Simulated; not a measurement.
# Hf2Ge2Te8, PBE: a self-consistent calculation at fixed positions

Program: an electronic-structure code (development build), plane waves with its own PAW datasets. The cell is strained, with displaced atoms. It was generated, and needn't be a real material.

## Input

Lengths are in Å, energies in eV and positions fractional. Keys for the starting density, mixing and convergence are left out.

```yaml
crystal:
  lattice:
    - [4.057349, -0.004066, 0.009603]
    - [2.036825, -8.083275, 0.051107]
    - [-0.026479, 0.063701, -11.132136]
  atoms:
    - { symbol: Hf, position: [0.629003, 0.753434, 0.766579] }
    - { symbol: Hf, position: [0.318955, 0.309539, 0.277123] }
    - { symbol: Ge, position: [0.192267, 0.530202, 0.450149] }
    - { symbol: Ge, position: [0.737326, 0.426962, 0.969212] }
    - { symbol: Te, position: [0.971603, 0.983189, 0.744718] }
    - { symbol: Te, position: [0.037778, 0.027811, 0.27697] }
    - { symbol: Te, position: [0.183414, 0.839772, 0.961057] }
    - { symbol: Te, position: [0.976838, 0.160546, 0.480032] }
    - { symbol: Te, position: [0.298572, 0.427415, 0.691916] }
    - { symbol: Te, position: [0.797767, 0.514919, 0.201019] }
    - { symbol: Te, position: [0.436087, 0.214701, 0.030205] }
    - { symbol: Te, position: [0.577055, 0.781859, 0.481205] }
kpoints:
  mp_grid: { grid: [5, 3, 2], shift: [0.5, 0.5, 0.5] }
magnetization:
  spin_polarized: false
scf:
  occupations: { method: fermi_dirac }
  lower_state_search: "off"
hamiltonian:
  pseudopotentials: { kind: paw }
  xc: pbe
basis:
  ecutwfc: 420
```

## Result

- Free energy: -95873.9637 eV per cell, -7989.4970 eV per atom (its zero depends on the PAW datasets)
- Energy extrapolated to zero smearing: -95873.9252 eV per cell
- Valence electrons: 208
- k-points at the start of the run: 15
- Spin: not polarised

Electrons near each atom are the smooth valence density's integral over a sphere (radii in Å: Hf 1.40, Ge 1.40, Te 1.40). The spheres may overlap, only waves up to 11 Å⁻¹ are summed, and the values aren't ionic charges.

| Atom | Electrons |
|---|---|
| Hf 1 | 23.83 |
| Hf 2 | 24.11 |
| Ge 3 | 12.73 |
| Ge 4 | 12.74 |
| Te 5 | 14.23 |
| Te 6 | 14.24 |
| Te 7 | 14.13 |
| Te 8 | 14.17 |
| Te 9 | 14.00 |
| Te 10 | 14.32 |
| Te 11 | 14.20 |
| Te 12 | 14.01 |

Long-wave Fourier components of the smooth valence density, as the integral over the cell of the density times exp(-iG·r), in electrons:

| h k l | d, Å | Re | Im |
|---|---|---|---|
| 0 0 1 | 11.132 | -5.67 | -4.31 |
| 0 1 0 | 8.081 | -10.0 | -7.73 |
| 0 1 -1 | 6.575 | 45.0 | -15.0 |
| 0 1 1 | 6.504 | -45.3 | 9.82 |
| 0 0 2 | 5.566 | -18.9 | 18.7 |
| 0 1 -2 | 4.608 | 8.85 | -10.6 |
| 0 1 2 | 4.559 | -9.08 | 7.46 |
| 0 2 0 | 4.040 | -8.58 | 24.6 |
| 1 1 0 | 3.937 | -5.11 | -8.10 |
| 1 0 0 | 3.933 | -1.74 | -11.7 |
| 0 2 -1 | 3.812 | 7.51 | 25.6 |
| 0 2 1 | 3.784 | -14.4 | 9.38 |
| 1 1 -1 | 3.720 | 4.54 | -12.7 |
| 1 0 -1 | 3.711 | 7.73 | 20.9 |

This state isn't known to be the ground state.
